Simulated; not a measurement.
# Ge4Ru4Lu4, a composed functional: a self-consistent calculation at fixed positions

Program: an electronic-structure code (development build), plane waves with its own PAW datasets. The cell is a known structure type with other elements put in, at an estimated volume. It was generated, and needn't be a real material.

## Input

Lengths are in Å, energies in eV and positions fractional. Keys for the starting density, mixing and convergence are left out.

```yaml
crystal:
  lattice:
    - [6.719889, 0.0, 0.0]
    - [0.0, 4.205917, 0.0]
    - [0.0, 0.0, 7.475079]
  atoms:
    - { symbol: Ge, position: [0.788, 0.25, 0.607] }
    - { symbol: Ge, position: [0.712, 0.75, 0.107] }
    - { symbol: Ge, position: [0.288, 0.25, 0.893] }
    - { symbol: Ge, position: [0.212, 0.75, 0.393] }
    - { symbol: Ru, position: [0.155, 0.25, 0.561] }
    - { symbol: Ru, position: [0.345, 0.75, 0.061] }
    - { symbol: Ru, position: [0.655, 0.25, 0.939] }
    - { symbol: Ru, position: [0.845, 0.75, 0.439] }
    - { symbol: Lu, position: [0.506, 0.25, 0.301] }
    - { symbol: Lu, position: [0.994, 0.75, 0.801] }
    - { symbol: Lu, position: [0.006, 0.25, 0.199] }
    - { symbol: Lu, position: [0.494, 0.75, 0.699] }
kpoints:
  mp_grid: { grid: [3, 4, 3], shift: [0.5, 0.5, 0.0] }
magnetization:
  spin_polarized: false
scf:
  occupations: { method: methfessel_paxton, width: 0.0293 }
  lower_state_search: "off"
hamiltonian:
  pseudopotentials: { kind: paw }
  xc: { exchange: { slater: 0.15, rpbe: 0.85 }, correlation: lda }
basis:
  ecutwfc: 420
```

## Result

- Free energy: -100022.4019 eV per cell, -8335.2002 eV per atom (its zero depends on the PAW datasets)
- Energy extrapolated to zero smearing: -100022.4020 eV per cell
- Valence electrons: 220
- k-points at the start of the run: 8
- Spin: not polarised

Electrons near each atom are the smooth valence density's integral over a sphere (radii in Å: Ge 1.40, Ru 1.40, Lu 1.40). The spheres may overlap, only waves up to 11 Å⁻¹ are summed, and the values aren't ionic charges.

| Atom | Electrons |
|---|---|
| Ge 1 | 13.41 |
| Ge 2 | 13.41 |
| Ge 3 | 13.41 |
| Ge 4 | 13.41 |
| Ru 5 | 15.44 |
| Ru 6 | 15.44 |
| Ru 7 | 15.44 |
| Ru 8 | 15.44 |
| Lu 9 | 22.97 |
| Lu 10 | 22.97 |
| Lu 11 | 22.97 |
| Lu 12 | 22.97 |

Long-wave Fourier components of the smooth valence density, as its integral over the cell times exp(-iG·r), in electrons:

| h k l | d, Å | Re | Im |
|---|---|---|---|
| 1 0 1 | 4.997 | -9.69 | 0.00 |
| 1 0 -1 | 4.997 | -9.69 | 0.00 |
| 0 0 2 | 3.737 | -18.8 | 0.00 |
| 0 1 1 | 3.666 | -28.5 | 0.00 |
| 0 1 -1 | 3.666 | 28.5 | 0.00 |
| 2 0 0 | 3.360 | 20.4 | 0.00 |
| 1 0 2 | 3.266 | 12.9 | 0.00 |
| 1 0 -2 | 3.266 | -12.9 | 0.00 |
| 1 1 1 | 3.218 | 0.27 | 0.00 |
| 1 1 -1 | 3.218 | 0.27 | 0.00 |
| 1 -1 1 | 3.218 | -0.27 | 0.00 |
| 1 -1 -1 | 3.218 | -0.27 | 0.00 |
| 2 0 1 | 3.065 | -2.50 | 0.00 |
| 2 0 -1 | 3.065 | 2.50 | 0.00 |

This state isn't known to be the ground state.
